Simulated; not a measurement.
# O4ClBi2, r2SCAN: a self-consistent calculation at fixed positions

Program: an electronic-structure code (development build), plane waves with its own PAW datasets. The cell is a crystal's, with a point defect. It was generated, and needn't be a real material.

## Input

Lengths are in Å, energies in eV and positions fractional. Keys for the starting density, mixing and convergence are left out.

```yaml
crystal:
  lattice:
    - [3.943824, -0.00663, 0.04414]
    - [-0.00663, 4.011758, -0.081202]
    - [0.101406, -0.186552, 9.251875]
  atoms:
    - { symbol: O, position: [0.500805, 0.003244, 0.836574] }
    - { symbol: O, position: [0.983316, 0.478193, 0.836642] }
    - { symbol: O, position: [0.485143, 0.997837, 0.158378] }
    - { symbol: O, position: [0.007311, 0.499565, 0.164725] }
    - { symbol: Cl, position: [0.002878, 0.999556, 0.50049] }
    - { symbol: Bi, position: [0.51981, 0.502796, 0.721981] }
    - { symbol: Bi, position: [0.500553, 0.495265, 0.288096] }
kpoints:
  mp_grid: { grid: [5, 5, 2], shift: [0.5, 0.5, 0.0] }
magnetization:
  spin_polarized: false
scf:
  occupations: { method: fermi_dirac }
  lower_state_search: "off"
hamiltonian:
  pseudopotentials: { kind: paw }
  xc: r2scan
total_charge: -1
basis:
  ecutwfc: 500
```

## Result

- Free energy: -28167.1424 eV per cell, -4023.8775 eV per atom (its zero depends on the PAW datasets)
- Energy extrapolated to zero smearing: -28167.0430 eV per cell
- Valence electrons: 62
- k-points at the start of the run: 26
- Spin: not polarised

Electrons near each atom are the smooth valence density's integral over a sphere (radii in Å: O 0.95, Cl 1.28, Bi 1.40). The spheres may overlap, only waves up to 11 Å⁻¹ are summed, and the values aren't ionic charges.

| Atom | Electrons |
|---|---|
| O 1 | 5.48 |
| O 2 | 5.51 |
| O 3 | 5.43 |
| O 4 | 5.47 |
| Cl 5 | 6.24 |
| Bi 6 | 12.73 |
| Bi 7 | 12.65 |

Long-wave Fourier components of the smooth valence density, as its integral over the cell times exp(-iG·r), in electrons:

| h k l | d, Å | Re | Im |
|---|---|---|---|
| 0 0 1 | 9.245 | 0.21 | 0.28 |
| 0 0 2 | 4.622 | -24.1 | 1.12 |
| 0 1 0 | 4.009 | -14.9 | -0.86 |
| 1 0 0 | 3.943 | -14.7 | 1.01 |
| 0 1 -1 | 3.734 | -0.58 | -0.39 |
| 1 0 1 | 3.656 | -2.73 | -0.39 |
| 0 1 1 | 3.625 | 0.07 | -0.30 |
| 1 0 -1 | 3.598 | 1.56 | -0.02 |
| 0 1 -2 | 3.091 | 17.9 | 1.46 |
| 0 0 3 | 3.082 | -12.0 | -1.18 |
| 1 0 2 | 3.033 | 16.9 | -1.76 |
| 0 1 2 | 2.970 | 18.7 | -0.62 |
| 1 0 -2 | 2.968 | 17.9 | -0.14 |
| 1 -1 0 | 2.815 | 0.80 | -1.14 |

This state isn't known to be the ground state.
